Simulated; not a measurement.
# La4Se8V4O4, PBE: a self-consistent calculation at fixed positions

Program: an electronic-structure code (development build), plane waves with its own PAW datasets. The cell is a slab in vacuum. It was generated, and needn't be a real material.

## Input

Lengths are in Å, energies in eV and positions fractional. Keys for the starting density, mixing and convergence are left out.

```yaml
crystal:
  lattice:
    - [6.093777, 0.0, 0.0]
    - [-0.138098, 8.5582, 0.0]
    - [0.0, 0.0, 19.179003]
  atoms:
    - { symbol: La, position: [0.318717, 0.805556, 0.151309] }
    - { symbol: La, position: [0.128326, 0.812431, 0.338522] }
    - { symbol: La, position: [0.487294, 0.191495, 0.065458] }
    - { symbol: La, position: [0.300675, 0.213415, 0.252178] }
    - { symbol: Se, position: [0.818786, 0.798438, 0.096818] }
    - { symbol: Se, position: [0.635332, 0.810594, 0.288929] }
    - { symbol: Se, position: [0.975259, 0.19409, 0.114954] }
    - { symbol: Se, position: [0.794988, 0.212204, 0.308587] }
    - { symbol: Se, position: [0.244903, 0.531855, 0.036471] }
    - { symbol: Se, position: [0.062329, 0.548765, 0.22925] }
    - { symbol: Se, position: [0.56153, 0.47844, 0.173044] }
    - { symbol: Se, position: [0.372375, 0.47375, 0.363498] }
    - { symbol: V, position: [0.990011, 0.998661, 0.011607] }
    - { symbol: V, position: [0.803911, 0.992233, 0.200614] }
    - { symbol: V, position: [0.892667, 0.495404, 0.105539] }
    - { symbol: V, position: [0.719757, 0.497879, 0.296817] }
    - { symbol: O, position: [0.28805, 0.943823, 0.046369] }
    - { symbol: O, position: [0.116087, 0.950246, 0.227854] }
    - { symbol: O, position: [0.53521, 0.074845, 0.173547] }
    - { symbol: O, position: [0.331863, 0.065427, 0.361489] }
kpoints:
  mp_grid: { grid: [3, 2, 1], shift: [0.5, 0.0, 0.0] }
magnetization:
  spin_polarized: false
scf:
  occupations: { method: fermi_dirac }
  lower_state_search: "off"
hamiltonian:
  pseudopotentials: { kind: paw }
  xc: pbe
basis:
  ecutwfc: 420
```

## Result

- Free energy: -82688.3085 eV per cell, -4134.4154 eV per atom (its zero depends on the PAW datasets)
- Energy extrapolated to zero smearing: -82687.8733 eV per cell
- Valence electrons: 248
- k-points at the start of the run: 4
- Spin: not polarised

Electrons near each atom are the smooth valence density's integral over a sphere (radii in Å: La 1.40, Se 1.40, V 1.40, O 0.95). The spheres may overlap, only waves up to 11 Å⁻¹ are summed, and the values aren't ionic charges.

| Atom | Electrons |
|---|---|
| La 1 | 8.26 |
| La 2 | 8.14 |
| La 3 | 8.20 |
| La 4 | 8.21 |
| Se 5 | 15.08 |
| Se 6 | 15.04 |
| Se 7 | 15.12 |
| Se 8 | 14.95 |
| Se 9 | 14.94 |
| Se 10 | 15.12 |
| Se 11 | 15.14 |
| Se 12 | 14.95 |
| V 13 | 11.94 |
| V 14 | 12.49 |
| V 15 | 12.03 |
| V 16 | 12.03 |
| O 17 | 5.61 |
| O 18 | 5.69 |
| O 19 | 5.72 |
| O 20 | 5.45 |

Long-wave Fourier components of the smooth valence density, as its integral over the cell times exp(-iG·r), in electrons:

| h k l | d, Å | Re | Im |
|---|---|---|---|
| 0 0 1 | 19.179 | 68.4 | -178 |
| 0 0 2 | 9.589 | -50.4 | -45.5 |
| 0 1 0 | 8.558 | -6.62 | 1.04 |
| 0 1 1 | 7.815 | 9.15 | 12.1 |
| 0 1 -1 | 7.815 | 8.35 | -6.07 |
| 0 0 3 | 6.393 | 24.8 | -13.8 |
| 0 1 2 | 6.385 | 10.4 | -5.91 |
| 0 1 -2 | 6.385 | 4.84 | 5.45 |
| 1 0 0 | 6.093 | 12.8 | 9.77 |
| 1 0 1 | 5.807 | 44.2 | -0.08 |
| 1 0 -1 | 5.807 | 6.68 | 3.80 |
| 1 0 2 | 5.143 | 25.2 | -50.4 |
| 1 0 -2 | 5.143 | -1.93 | -5.53 |
| 0 1 3 | 5.122 | -3.69 | 2.86 |

This state isn't known to be the ground state.
